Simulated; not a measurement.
# GaIr3, a composed functional: a self-consistent calculation at fixed positions

Program: an electronic-structure code (development build), plane waves with its own PAW datasets. The cell is a known structure type with other elements put in, at an estimated volume. It was generated, and needn't be a real material.

## Input

Lengths are in Å, energies in eV and positions fractional. Keys for the starting density, mixing and convergence are left out.

```yaml
crystal:
  lattice:
    - [0.0, 3.871212, 0.0]
    - [3.871212, 0.0, 0.0]
    - [1.935606, 1.935606, -3.500057]
  atoms:
    - { symbol: Ga, position: [0.0, 0.0, 0.0] }
    - { symbol: Ir, position: [0.75, 0.25, 0.5] }
    - { symbol: Ir, position: [0.25, 0.75, 0.5] }
    - { symbol: Ir, position: [0.5, 0.5, 0.0] }
kpoints:
  mp_grid: { grid: [5, 5, 5], shift: [0.0, 0.0, 0.0] }
magnetization:
  spin_polarized: false
scf:
  occupations: { method: cold, width: 0.0204 }
  lower_state_search: "off"
hamiltonian:
  pseudopotentials: { kind: paw }
  xc: { exchange: pbe, correlation: lyp }
basis:
  ecutwfc: 420
```

## Result

- Free energy: -39545.7593 eV per cell, -9886.4398 eV per atom (its zero depends on the PAW datasets)
- Energy extrapolated to zero smearing: -39545.7593 eV per cell
- Valence electrons: 64
- k-points at the start of the run: 18
- Spin: not polarised

Electrons near each atom are the smooth valence density's integral over a sphere (radii in Å: Ga 1.40, Ir 1.40). The spheres may overlap, only waves up to 11 Å⁻¹ are summed, and the values aren't ionic charges.

| Atom | Electrons |
|---|---|
| Ga 1 | 12.76 |
| Ir 2 | 16.47 |
| Ir 3 | 16.47 |
| Ir 4 | 16.46 |

Long-wave Fourier components of the smooth valence density, as its integral over the cell times exp(-iG·r), in electrons:

| h k l | d, Å | Re | Im |
|---|---|---|---|
| 0 0 1 | 3.500 | -1.55 | 0.00 |
| 0 1 0 | 3.388 | -1.42 | 0.00 |
| 0 1 1 | 3.388 | -1.42 | 0.00 |
| 1 0 0 | 3.388 | -1.42 | 0.00 |
| 1 0 1 | 3.388 | -1.42 | 0.00 |
| 1 1 1 | 2.737 | -0.45 | 0.00 |
| 1 -1 0 | 2.737 | -0.45 | 0.00 |
| 1 1 0 | 2.156 | 26.8 | 0.00 |
| 1 1 2 | 2.156 | 26.8 | 0.00 |
| 1 -1 1 | 2.156 | 26.8 | 0.00 |
| 1 -1 -1 | 2.156 | 26.8 | 0.00 |
| 0 1 2 | 1.998 | 1.23 | 0.00 |
| 0 1 -1 | 1.998 | 1.23 | 0.00 |
| 1 0 2 | 1.998 | 1.23 | 0.00 |

This state isn't known to be the ground state.
